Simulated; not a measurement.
# Mo12Sn, PBE: a self-consistent calculation at fixed positions

Program: an electronic-structure code (development build), plane waves with its own PAW datasets. The system is an isolated atom, molecule or cluster in a periodic box.

## Input

Lengths are in Å, energies in eV and positions fractional. Keys for the starting density, mixing and convergence are left out.

```yaml
crystal:
  lattice:
    - [16.145884, 0.0, 0.0]
    - [0.0, 16.145884, 0.0]
    - [0.0, 0.0, 16.145884]
  atoms:
    - { symbol: Mo, position: [0.423973802, 0.347947603, 0.5] }
    - { symbol: Mo, position: [0.5, 0.576026198, 0.347947603] }
    - { symbol: Mo, position: [0.576026198, 0.347947603, 0.5] }
    - { symbol: Mo, position: [0.5, 0.423973802, 0.347947603] }
    - { symbol: Mo, position: [0.347947603, 0.5, 0.576026198] }
    - { symbol: Mo, position: [0.347947603, 0.5, 0.423973802] }
    - { symbol: Sn, position: [0.5, 0.5, 0.5] }
    - { symbol: Mo, position: [0.5, 0.576026198, 0.652052397] }
    - { symbol: Mo, position: [0.5, 0.423973802, 0.652052397] }
    - { symbol: Mo, position: [0.423973802, 0.652052397, 0.5] }
    - { symbol: Mo, position: [0.576026198, 0.652052397, 0.5] }
    - { symbol: Mo, position: [0.652052397, 0.5, 0.576026198] }
    - { symbol: Mo, position: [0.652052397, 0.5, 0.423973802] }
kpoints:
  mp_grid: { grid: [1, 1, 1], shift: [0.0, 0.0, 0.0] }
magnetization:
  spin_polarized: false
scf:
  occupations: { method: fermi_dirac }
  lower_state_search: "off"
hamiltonian:
  pseudopotentials: { kind: paw }
  xc: pbe
basis:
  ecutwfc: 420
```

## Result

- Free energy: -65457.4589 eV per cell, -5035.1891 eV per atom (its zero depends on the PAW datasets)
- Energy extrapolated to zero smearing: -65456.9118 eV per cell
- Valence electrons: 182
- k-points at the start of the run: 1
- Spin: not polarised

Electrons near each atom are the smooth valence density's integral over a sphere (radii in Å: Mo 1.40, Sn 1.40). The spheres may overlap, only waves up to 11 Å⁻¹ are summed, and the values aren't ionic charges.

| Atom | Electrons |
|---|---|
| Mo 1 | 12.53 |
| Mo 2 | 12.53 |
| Mo 3 | 12.53 |
| Mo 4 | 12.53 |
| Mo 5 | 12.53 |
| Mo 6 | 12.53 |
| Sn 7 | 12.89 |
| Mo 8 | 12.53 |
| Mo 9 | 12.53 |
| Mo 10 | 12.53 |
| Mo 11 | 12.53 |
| Mo 12 | 12.53 |
| Mo 13 | 12.53 |

Long-wave Fourier components of the smooth valence density, as its integral over the cell times exp(-iG·r), in electrons:

| h k l | d, Å | Re | Im |
|---|---|---|---|
| 0 0 1 | 16.146 | -148 | 0.00 |
| 0 1 0 | 16.146 | -148 | 0.00 |
| 1 0 0 | 16.146 | -148 | 0.00 |
| 0 1 1 | 11.417 | 119 | 0.00 |
| 0 1 -1 | 11.417 | 119 | 0.00 |
| 1 0 1 | 11.417 | 119 | 0.00 |
| 1 0 -1 | 11.417 | 119 | 0.00 |
| 1 1 0 | 11.417 | 119 | 0.00 |
| 1 -1 0 | 11.417 | 119 | 0.00 |
| 1 1 1 | 9.322 | -93.5 | 0.00 |
| 1 1 -1 | 9.322 | -93.5 | 0.00 |
| 1 -1 1 | 9.322 | -93.5 | 0.00 |
| 1 -1 -1 | 9.322 | -93.5 | 0.00 |
| 0 0 2 | 8.073 | 76.5 | 0.00 |

This state isn't known to be the ground state.
